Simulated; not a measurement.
# YSn6Be6, r2SCAN: a self-consistent calculation at fixed positions

Program: an electronic-structure code (development build), plane waves with its own PAW datasets. The cell is a known structure type with other elements put in, at an estimated volume, with no exact symmetry. It was generated, and needn't be a real material.

## Input

Lengths are in Å, energies in eV and positions fractional. Keys for the starting density, mixing and convergence are left out.

```yaml
crystal:
  lattice:
    - [2.60937222, 4.63021347, -0.02971308]
    - [-2.6242045, 4.63877634, 0.00467804]
    - [-0.05611371, -0.02358331, 8.62222]
  atoms:
    - { symbol: "Y", position: [0.058856, 0.935456, 0.010671] }
    - { symbol: Sn, position: [0.33777, 0.242461, 0.476131] }
    - { symbol: Sn, position: [0.599427, 0.640654, 0.49365] }
    - { symbol: Sn, position: [0.30695, 0.3393, 0.021516] }
    - { symbol: Sn, position: [0.684061, 0.606861, 0.98935] }
    - { symbol: Sn, position: [0.027496, 0.030319, 0.672651] }
    - { symbol: Sn, position: [0.953052, 0.016222, 0.389937] }
    - { symbol: Be, position: [0.478747, 0.61562, 0.799229] }
    - { symbol: Be, position: [0.49317, 0.951939, 0.759438] }
    - { symbol: Be, position: [0.038968, 0.520378, 0.760166] }
    - { symbol: Be, position: [0.001207, 0.564574, 0.279608] }
    - { symbol: Be, position: [0.526867, 0.96762, 0.260812] }
    - { symbol: Be, position: [0.555665, 0.480447, 0.260285] }
kpoints:
  mp_grid: { grid: [4, 4, 2], shift: [0.0, 0.5, 0.5] }
magnetization:
  spin_polarized: false
scf:
  occupations: { method: fermi_dirac, width: 0.1395 }
  lower_state_search: "off"
hamiltonian:
  pseudopotentials: { kind: paw }
  xc: r2scan
basis:
  ecutwfc: 500
```

## Result

- Free energy: -40640.5359 eV per cell, -3126.1951 eV per atom (its zero depends on the PAW datasets)
- Energy extrapolated to zero smearing: -40640.3663 eV per cell
- Valence electrons: 107
- k-points at the start of the run: 16
- Spin: not polarised

Electrons near each atom are the smooth valence density's integral over a sphere (radii in Å: Y 1.40, Sn 1.40, Be 1.31). The spheres may overlap, only waves up to 11 Å⁻¹ are summed, and the values aren't ionic charges.

| Atom | Electrons |
|---|---|
| Y 1 | 9.11 |
| Sn 2 | 12.60 |
| Sn 3 | 12.55 |
| Sn 4 | 12.55 |
| Sn 5 | 12.76 |
| Sn 6 | 12.60 |
| Sn 7 | 12.59 |
| Be 8 | 2.59 |
| Be 9 | 2.01 |
| Be 10 | 1.64 |
| Be 11 | 1.89 |
| Be 12 | 1.97 |
| Be 13 | 1.96 |

Long-wave Fourier components of the smooth valence density, as its integral over the cell times exp(-iG·r), in electrons:

| h k l | d, Å | Re | Im |
|---|---|---|---|
| 0 0 1 | 8.622 | -5.91 | -0.85 |
| 1 1 0 | 4.634 | 8.01 | -9.47 |
| 0 1 0 | 4.564 | 5.75 | -2.98 |
| 1 0 0 | 4.551 | 3.15 | -4.51 |
| 0 0 2 | 4.311 | 37.9 | 4.89 |
| 1 1 -1 | 4.091 | -12.5 | 0.15 |
| 1 1 1 | 4.073 | 2.04 | 7.03 |
| 1 0 -1 | 4.048 | -1.33 | -5.09 |
| 0 1 1 | 4.048 | -15.5 | 7.14 |
| 0 1 -1 | 4.019 | -11.1 | 2.08 |
| 1 0 1 | 4.001 | 1.10 | 1.73 |
| 1 1 -2 | 3.165 | -8.42 | -3.46 |
| 1 0 -2 | 3.152 | -8.99 | -1.33 |
| 1 1 2 | 3.148 | -11.4 | -3.86 |

This state isn't known to be the ground state.
